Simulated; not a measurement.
# Sr2K4, r2SCAN: a self-consistent calculation at fixed positions

Program: an electronic-structure code (development build), plane waves with its own PAW datasets. The cell is a known structure type with other elements put in, at an estimated volume. It was generated, and needn't be a real material.

## Input

Lengths are in Å, energies in eV and positions fractional. Keys for the starting density, mixing and convergence are left out.

```yaml
crystal:
  lattice:
    - [-2.874424, 4.688456, 4.703493]
    - [5.748847, 0.0, 0.0]
    - [2.874424, 4.688456, -4.703493]
  atoms:
    - { symbol: Sr, position: [0.302, 0.052, 0.198] }
    - { symbol: Sr, position: [0.698, 0.948, 0.802] }
    - { symbol: K, position: [0.274, 0.335, 0.604] }
    - { symbol: K, position: [0.896, 0.335, 0.226] }
    - { symbol: K, position: [0.726, 0.665, 0.396] }
    - { symbol: K, position: [0.104, 0.665, 0.774] }
kpoints:
  mp_grid: { grid: [3, 4, 3], shift: [0.0, 0.0, 0.0] }
magnetization:
  spin_polarized: false
scf:
  occupations: { method: fermi_dirac, width: 0.0214 }
  lower_state_search: "off"
hamiltonian:
  pseudopotentials: { kind: paw }
  xc: r2scan
basis:
  ecutwfc: 500
```

## Result

- Free energy: -13276.9592 eV per cell, -2212.8265 eV per atom (its zero depends on the PAW datasets)
- Energy extrapolated to zero smearing: -13276.9509 eV per cell
- Valence electrons: 56
- k-points at the start of the run: 14
- Spin: not polarised

Electrons near each atom are the smooth valence density's integral over a sphere (radii in Å: Sr 1.40, K 1.40). The spheres may overlap, only waves up to 11 Å⁻¹ are summed, and the values aren't ionic charges.

| Atom | Electrons |
|---|---|
| Sr 1 | 7.96 |
| Sr 2 | 7.96 |
| K 3 | 7.89 |
| K 4 | 7.89 |
| K 5 | 7.89 |
| K 6 | 7.89 |

Long-wave Fourier components of the smooth valence density, as its integral over the cell times exp(-iG·r), in electrons:

| h k l | d, Å | Re | Im |
|---|---|---|---|
| 0 0 1 | 6.641 | -4.63 | 0.00 |
| 1 0 0 | 6.641 | 4.63 | 0.00 |
| 1 -1 -1 | 4.905 | -0.72 | 0.00 |
| 0 1 0 | 4.905 | -0.73 | 0.00 |
| 1 0 -1 | 4.704 | -2.11 | 0.00 |
| 1 0 1 | 4.689 | 5.77 | 0.00 |
| 1 -1 -2 | 3.394 | 13.4 | 0.00 |
| 2 -1 -1 | 3.394 | -13.4 | 0.00 |
| 0 1 -1 | 3.394 | 13.4 | 0.00 |
| 1 1 0 | 3.394 | -13.4 | 0.00 |
| 0 1 2 | 3.389 | -17.7 | 0.00 |
| 1 1 1 | 3.389 | -17.7 | 0.00 |
| 1 -1 1 | 3.389 | -17.7 | 0.00 |
| 2 -1 0 | 3.389 | -17.7 | 0.00 |

This state isn't known to be the ground state.
